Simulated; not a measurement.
# Cs2AgAuCl6, r2SCAN: a self-consistent calculation at fixed positions

Program: an electronic-structure code (development build), plane waves with its own PAW datasets. The cell is strained, with displaced atoms. It was generated, and needn't be a real material.

## Input

Lengths are in Å, energies in eV and positions fractional. Keys for the starting density, mixing and convergence are left out.

```yaml
crystal:
  lattice:
    - [-0.107064, 5.370217, 5.400261]
    - [5.308979, -0.035282, 5.328479]
    - [5.236764, 5.22622, 0.036933]
  atoms:
    - { symbol: Cs, position: [0.235112, 0.259459, 0.281321] }
    - { symbol: Cs, position: [0.760425, 0.7297, 0.753562] }
    - { symbol: Ag, position: [0.482781, 0.52886, 0.516453] }
    - { symbol: Au, position: [0.994183, 0.988162, 0.022869] }
    - { symbol: Cl, position: [0.735757, 0.282393, 0.257271] }
    - { symbol: Cl, position: [0.2308, 0.73158, 0.264864] }
    - { symbol: Cl, position: [0.228145, 0.76859, 0.775871] }
    - { symbol: Cl, position: [0.769589, 0.249844, 0.76456] }
    - { symbol: Cl, position: [0.2411, 0.265681, 0.75514] }
    - { symbol: Cl, position: [0.756205, 0.775933, 0.227375] }
kpoints:
  mp_grid: { grid: [3, 3, 3], shift: [0.0, 0.5, 0.5] }
magnetization:
  spin_polarized: false
scf:
  occupations: { method: fermi_dirac }
  lower_state_search: "off"
hamiltonian:
  pseudopotentials: { kind: paw }
  xc: r2scan
basis:
  ecutwfc: 500
```

## Result

- Free energy: -38652.6365 eV per cell, -3865.2636 eV per atom (its zero depends on the PAW datasets)
- Energy extrapolated to zero smearing: -38652.5872 eV per cell
- Valence electrons: 98
- k-points at the start of the run: 14
- Spin: not polarised

Electrons near each atom are the smooth valence density's integral over a sphere (radii in Å: Cs 1.40, Ag 1.40, Au 1.40, Cl 1.28). The spheres may overlap, only waves up to 11 Å⁻¹ are summed, and the values aren't ionic charges.

| Atom | Electrons |
|---|---|
| Cs 1 | 6.67 |
| Cs 2 | 6.67 |
| Ag 3 | 17.77 |
| Au 4 | 17.62 |
| Cl 5 | 6.14 |
| Cl 6 | 6.18 |
| Cl 7 | 6.20 |
| Cl 8 | 6.16 |
| Cl 9 | 6.14 |
| Cl 10 | 6.20 |

Long-wave Fourier components of the smooth valence density, as the integral over the cell of the density times exp(-iG·r), in electrons:

| h k l | d, Å | Re | Im |
|---|---|---|---|
| 1 0 0 | 6.278 | 3.18 | -1.16 |
| 0 1 0 | 6.167 | -2.17 | 4.13 |
| 1 1 1 | 6.112 | 3.18 | 2.22 |
| 0 0 1 | 6.055 | 0.17 | -0.49 |
| 1 1 0 | 5.345 | 31.3 | 1.49 |
| 0 1 1 | 5.324 | 31.3 | -3.05 |
| 1 0 1 | 5.313 | 31.5 | 1.42 |
| 1 -1 0 | 3.825 | 27.3 | 2.76 |
| 2 1 1 | 3.807 | 28.1 | -0.82 |
| 1 0 -1 | 3.784 | 27.0 | 5.82 |
| 1 2 1 | 3.761 | 26.7 | 0.10 |
| 0 1 -1 | 3.731 | 27.1 | 2.85 |
| 1 1 2 | 3.699 | 26.6 | -4.45 |
| 2 0 1 | 3.256 | -3.22 | -2.17 |

This state isn't known to be the ground state.
